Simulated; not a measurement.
# Bi4Mg4Ba2, r2SCAN with spin-orbit coupling: a self-consistent calculation at fixed positions

Program: an electronic-structure code (development build), plane waves with its own PAW datasets. The cell is strained, with displaced atoms. It was generated, and needn't be a real material.

## Input

Lengths are in Å, energies in eV and positions fractional. Keys for the starting density, mixing and convergence are left out.

```yaml
crystal:
  lattice:
    - [7.311887, 4.240479, 0.099283]
    - [-2.464938, 4.288356, 0.005878]
    - [2.502466, 4.321502, 8.177104]
  atoms:
    - { symbol: Bi, position: [0.04886, 0.366717, 0.258628] }
    - { symbol: Bi, position: [0.542165, 0.875945, 0.262532] }
    - { symbol: Bi, position: [0.473508, 0.143178, 0.740469] }
    - { symbol: Bi, position: [0.964801, 0.63377, 0.745596] }
    - { symbol: Mg, position: [0.346344, 0.690058, 0.625906] }
    - { symbol: Mg, position: [0.846501, 0.186057, 0.623206] }
    - { symbol: Mg, position: [0.134081, 0.821279, 0.375424] }
    - { symbol: Mg, position: [0.648259, 0.339476, 0.36733] }
    - { symbol: Ba, position: [0.003175, 0.021284, 0.993099] }
    - { symbol: Ba, position: [0.509638, 0.504814, 0.992575] }
kpoints:
  mp_grid: { grid: [3, 4, 3], shift: [0.5, 0.5, 0.0] }
magnetization:
  noncollinear: true
  spin_orbit: true
scf:
  occupations: { method: fermi_dirac }
hamiltonian:
  pseudopotentials: { kind: paw_fr }
  xc: r2scan
basis:
  ecutwfc: 500
```

## Result

- Free energy: -69124.4747 eV per cell, -6912.4475 eV per atom (its zero depends on the PAW datasets)
- Energy extrapolated to zero smearing: -69124.4737 eV per cell
- Valence electrons: 120
- k-points at the start of the run: 18
- Spin: spinor wavefunctions, with every site's spin moment under 0.01 μB

Electrons near each atom are the smooth valence density's integral over a sphere (radii in Å: Bi 1.40, Mg 1.40, Ba 1.40). The spheres may overlap, only waves up to 11 Å⁻¹ are summed, and the values aren't ionic charges.

| Atom | Electrons |
|---|---|
| Bi 1 | 13.09 |
| Bi 2 | 13.08 |
| Bi 3 | 13.10 |
| Bi 4 | 13.10 |
| Mg 5 | 8.79 |
| Mg 6 | 8.81 |
| Mg 7 | 8.79 |
| Mg 8 | 8.78 |
| Ba 9 | 7.35 |
| Ba 10 | 7.36 |

Long-wave Fourier components of the smooth valence density, as the integral over the cell of the density times exp(-iG·r), in electrons:

| h k l | d, Å | Re | Im |
|---|---|---|---|
| 0 0 1 | 8.123 | -12.5 | 0.44 |
| 1 0 1 | 7.571 | -0.52 | -0.18 |
| 1 0 0 | 7.425 | 0.33 | 1.02 |
| 0 1 1 | 4.735 | -0.33 | -1.22 |
| 0 1 0 | 4.729 | -0.73 | -1.00 |
| 1 0 2 | 4.609 | 0.15 | 0.38 |
| 1 0 -1 | 4.511 | 0.41 | 0.36 |
| 1 1 1 | 4.276 | -28.9 | 1.29 |
| 1 -1 0 | 4.262 | -24.1 | -0.67 |
| 2 0 1 | 4.225 | -26.5 | 0.45 |
| 0 0 2 | 4.061 | -31.7 | 1.87 |
| 1 1 2 | 3.806 | 38.0 | -3.89 |
| 1 -1 1 | 3.789 | 36.0 | -1.22 |
| 2 0 2 | 3.785 | 6.52 | 6.95 |

This state isn't known to be the ground state.
